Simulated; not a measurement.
# Cs2Se4Ag6, PBE: a self-consistent calculation at fixed positions

Program: an electronic-structure code (development build), plane waves with its own PAW datasets. The cell is a known structure type with other elements put in, at an estimated volume. It was generated, and needn't be a real material.

## Input

Lengths are in Å, energies in eV and positions fractional. Keys for the starting density, mixing and convergence are left out.

```yaml
crystal:
  lattice:
    - [0.0, 4.402359, 0.0]
    - [8.232157, -2.20118, 0.0]
    - [3.57153, 0.0, -8.413982]
  atoms:
    - { symbol: Cs, position: [0.1356, 0.2712, 0.9572] }
    - { symbol: Cs, position: [0.8644, 0.7288, 0.0428] }
    - { symbol: Se, position: [0.1924, 0.3848, 0.3167] }
    - { symbol: Se, position: [0.8076, 0.6152, 0.6833] }
    - { symbol: Ag, position: [0.5954, 0.1908, 0.3527] }
    - { symbol: Ag, position: [0.4046, 0.8092, 0.6473] }
    - { symbol: Ag, position: [0.6886, 0.3772, 0.5752] }
    - { symbol: Ag, position: [0.3114, 0.6228, 0.4248] }
    - { symbol: Ag, position: [0.0564, 0.1128, 0.6028] }
    - { symbol: Ag, position: [0.9436, 0.8872, 0.3972] }
    - { symbol: Se, position: [0.5215, 0.043, 0.7658] }
    - { symbol: Se, position: [0.4785, 0.957, 0.2342] }
kpoints:
  mp_grid: { grid: [4, 3, 2], shift: [0.0, 0.5, 0.5] }
magnetization:
  spin_polarized: false
scf:
  occupations: { method: methfessel_paxton, width: 0.0165 }
  lower_state_search: "off"
hamiltonian:
  pseudopotentials: { kind: paw }
  xc: pbe
basis:
  ecutwfc: 420
```

## Result

- Free energy: -78766.0703 eV per cell, -6563.8392 eV per atom (its zero depends on the PAW datasets)
- Energy extrapolated to zero smearing: -78766.0703 eV per cell
- Valence electrons: 196
- k-points at the start of the run: 12
- Spin: not polarised

Electrons near each atom are the smooth valence density's integral over a sphere (radii in Å: Cs 1.40, Se 1.40, Ag 1.40). The spheres may overlap, only waves up to 11 Å⁻¹ are summed, and the values aren't ionic charges.

| Atom | Electrons |
|---|---|
| Cs 1 | 6.71 |
| Cs 2 | 6.71 |
| Se 3 | 15.06 |
| Se 4 | 15.06 |
| Ag 5 | 18.08 |
| Ag 6 | 18.08 |
| Ag 7 | 18.08 |
| Ag 8 | 18.08 |
| Ag 9 | 18.10 |
| Ag 10 | 18.10 |
| Se 11 | 15.11 |
| Se 12 | 15.11 |

Long-wave Fourier components of the smooth valence density, as its integral over the cell times exp(-iG·r), in electrons:

| h k l | d, Å | Re | Im |
|---|---|---|---|
| 0 0 1 | 8.414 | -76.8 | 0.00 |
| 0 1 0 | 7.578 | 18.9 | 0.00 |
| 0 1 1 | 7.201 | -3.98 | 0.00 |
| 0 1 -1 | 4.778 | 11.0 | 0.00 |
| 0 1 2 | 4.499 | -12.1 | 0.00 |
| 1 0 0 | 4.228 | -18.1 | 0.00 |
| 1 -1 0 | 4.228 | -18.1 | 0.00 |
| 0 0 2 | 4.207 | -16.8 | 0.00 |
| 0 2 1 | 4.107 | 24.6 | 0.00 |
| 1 0 1 | 3.954 | -14.0 | 0.00 |
| 1 -1 -1 | 3.954 | -14.0 | 0.00 |
| 0 2 0 | 3.789 | -0.13 | 0.00 |
| 1 -1 1 | 3.623 | 17.3 | 0.00 |
| 1 0 -1 | 3.623 | 17.3 | 0.00 |

This state isn't known to be the ground state.
